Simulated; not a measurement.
# K2FeF6Na, r2SCAN: a self-consistent calculation at fixed positions

Program: an electronic-structure code (development build), plane waves with its own PAW datasets. The cell is a known structure type with other elements put in, then strained and with its atoms displaced. It was generated, and needn't be a real material.

## Input

Lengths are in Å, energies in eV and positions fractional. Keys for the starting density, mixing and convergence are left out.

```yaml
crystal:
  lattice:
    - [0.045777, 4.18724, 4.102631]
    - [4.234932, -0.067618, 4.216026]
    - [4.176808, 4.242511, -0.009494]
  atoms:
    - { symbol: K, position: [0.262554, 0.274554, 0.240712] }
    - { symbol: K, position: [0.767485, 0.755363, 0.727788] }
    - { symbol: Fe, position: [0.969418, 0.020966, 0.005225] }
    - { symbol: F, position: [0.776913, 0.230445, 0.209062] }
    - { symbol: F, position: [0.211783, 0.773923, 0.220821] }
    - { symbol: F, position: [0.202935, 0.81741, 0.772145] }
    - { symbol: F, position: [0.766335, 0.191436, 0.814022] }
    - { symbol: F, position: [0.263648, 0.190612, 0.76627] }
    - { symbol: F, position: [0.763285, 0.788655, 0.216276] }
    - { symbol: Na, position: [0.466674, 0.48133, 0.505465] }
kpoints:
  mp_grid: { grid: [4, 4, 4], shift: [0.5, 0.0, 0.0] }
magnetization:
  spin_polarized: false
scf:
  occupations: { method: fermi_dirac, width: 0.0218 }
  lower_state_search: "off"
hamiltonian:
  pseudopotentials: { kind: paw }
  xc: r2scan
basis:
  ecutwfc: 500
```

## Result

- Free energy: -13926.7599 eV per cell, -1392.6760 eV per atom (its zero depends on the PAW datasets)
- Energy extrapolated to zero smearing: -13926.7373 eV per cell
- Valence electrons: 85
- k-points at the start of the run: 32
- Spin: not polarised

Electrons near each atom are the smooth valence density's integral over a sphere (radii in Å: K 1.40, Fe 1.40, F 0.96, Na 1.40). The spheres may overlap, only waves up to 11 Å⁻¹ are summed, and the values aren't ionic charges.

| Atom | Electrons |
|---|---|
| K 1 | 7.81 |
| K 2 | 7.81 |
| Fe 3 | 17.86 |
| F 4 | 6.80 |
| F 5 | 6.74 |
| F 6 | 6.76 |
| F 7 | 6.83 |
| F 8 | 6.75 |
| F 9 | 6.75 |
| Na 10 | 8.39 |

Long-wave Fourier components of the smooth valence density, as the integral over the cell of the density times exp(-iG·r), in electrons:

| h k l | d, Å | Re | Im |
|---|---|---|---|
| 0 1 0 | 4.940 | 15.8 | -2.42 |
| 0 0 1 | 4.848 | 13.6 | -0.40 |
| 1 1 1 | 4.836 | 15.0 | -1.83 |
| 1 0 0 | 4.764 | 11.1 | 1.18 |
| 1 0 1 | 4.247 | 21.0 | 4.94 |
| 0 1 1 | 4.182 | 21.3 | 0.95 |
| 1 1 0 | 4.162 | 20.2 | 6.91 |
| 0 1 -1 | 3.017 | 19.4 | -6.51 |
| 1 2 1 | 2.987 | 18.5 | 2.33 |
| 1 -1 0 | 2.983 | 18.2 | 0.95 |
| 1 1 2 | 2.976 | 18.9 | 2.82 |
| 2 1 1 | 2.930 | 16.3 | 3.36 |
| 1 0 -1 | 2.914 | 16.8 | 5.57 |
| 1 -1 1 | 2.581 | 4.74 | 4.06 |

This state isn't known to be the ground state. Spin polarisation was switched off, and a magnetic state may lie much lower.
